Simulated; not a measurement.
# Sb4K4, r2SCAN: a self-consistent calculation at fixed positions

Program: an electronic-structure code (development build), plane waves with its own PAW datasets. The cell is a known structure type with other elements put in, at an estimated volume. It was generated, and needn't be a real material.

## Input

Lengths are in Å, energies in eV and positions fractional. Keys for the starting density, mixing and convergence are left out.

```yaml
crystal:
  lattice:
    - [6.75297, 0.0, 0.0]
    - [-0.337187, 6.918966, 0.0]
    - [-1.488092, -2.078726, 6.767849]
  atoms:
    - { symbol: Sb, position: [0.198, 0.101, 0.286] }
    - { symbol: Sb, position: [0.802, 0.899, 0.714] }
    - { symbol: K, position: [0.675, 0.794, 0.166] }
    - { symbol: K, position: [0.325, 0.206, 0.834] }
    - { symbol: Sb, position: [0.877, 0.303, 0.049] }
    - { symbol: Sb, position: [0.123, 0.697, 0.951] }
    - { symbol: K, position: [0.281, 0.653, 0.489] }
    - { symbol: K, position: [0.719, 0.347, 0.511] }
kpoints:
  mp_grid: { grid: [3, 3, 3], shift: [0.0, 0.0, 0.5] }
magnetization:
  spin_polarized: false
scf:
  occupations: { method: cold, width: 0.1085 }
  lower_state_search: "off"
hamiltonian:
  pseudopotentials: { kind: paw }
  xc: r2scan
basis:
  ecutwfc: 500
```

## Result

- Free energy: -32169.5464 eV per cell, -4021.1933 eV per atom (its zero depends on the PAW datasets)
- Energy extrapolated to zero smearing: -32169.5464 eV per cell
- Valence electrons: 96
- k-points at the start of the run: 14
- Spin: not polarised

Electrons near each atom are the smooth valence density's integral over a sphere (radii in Å: Sb 1.40, K 1.40). The spheres may overlap, only waves up to 11 Å⁻¹ are summed, and the values aren't ionic charges.

| Atom | Electrons |
|---|---|
| Sb 1 | 13.01 |
| Sb 2 | 13.01 |
| K 3 | 7.82 |
| K 4 | 7.82 |
| Sb 5 | 12.98 |
| Sb 6 | 12.98 |
| K 7 | 7.82 |
| K 8 | 7.82 |

Long-wave Fourier components of the smooth valence density, as the integral over the cell of the density times exp(-iG·r), in electrons:

| h k l | d, Å | Re | Im |
|---|---|---|---|
| 0 0 1 | 6.768 | 11.8 | 0.00 |
| 0 1 0 | 6.614 | 8.23 | 0.00 |
| 1 0 0 | 6.567 | 17.6 | 0.00 |
| 0 1 -1 | 5.628 | 6.84 | 0.00 |
| 1 0 -1 | 5.365 | 22.3 | 0.00 |
| 1 -1 0 | 4.946 | -1.16 | 0.00 |
| 1 1 -1 | 4.487 | 21.9 | 0.00 |
| 1 1 0 | 4.418 | 1.82 | 0.00 |
| 1 0 1 | 4.253 | 6.07 | 0.00 |
| 0 1 1 | 4.159 | -10.2 | 0.00 |
| 1 -1 1 | 4.087 | -11.1 | 0.00 |
| 1 -1 -1 | 3.906 | -7.91 | 0.00 |
| 0 1 -2 | 3.451 | -30.0 | 0.00 |
| 0 2 -1 | 3.390 | -6.82 | 0.00 |

This state isn't known to be the ground state.
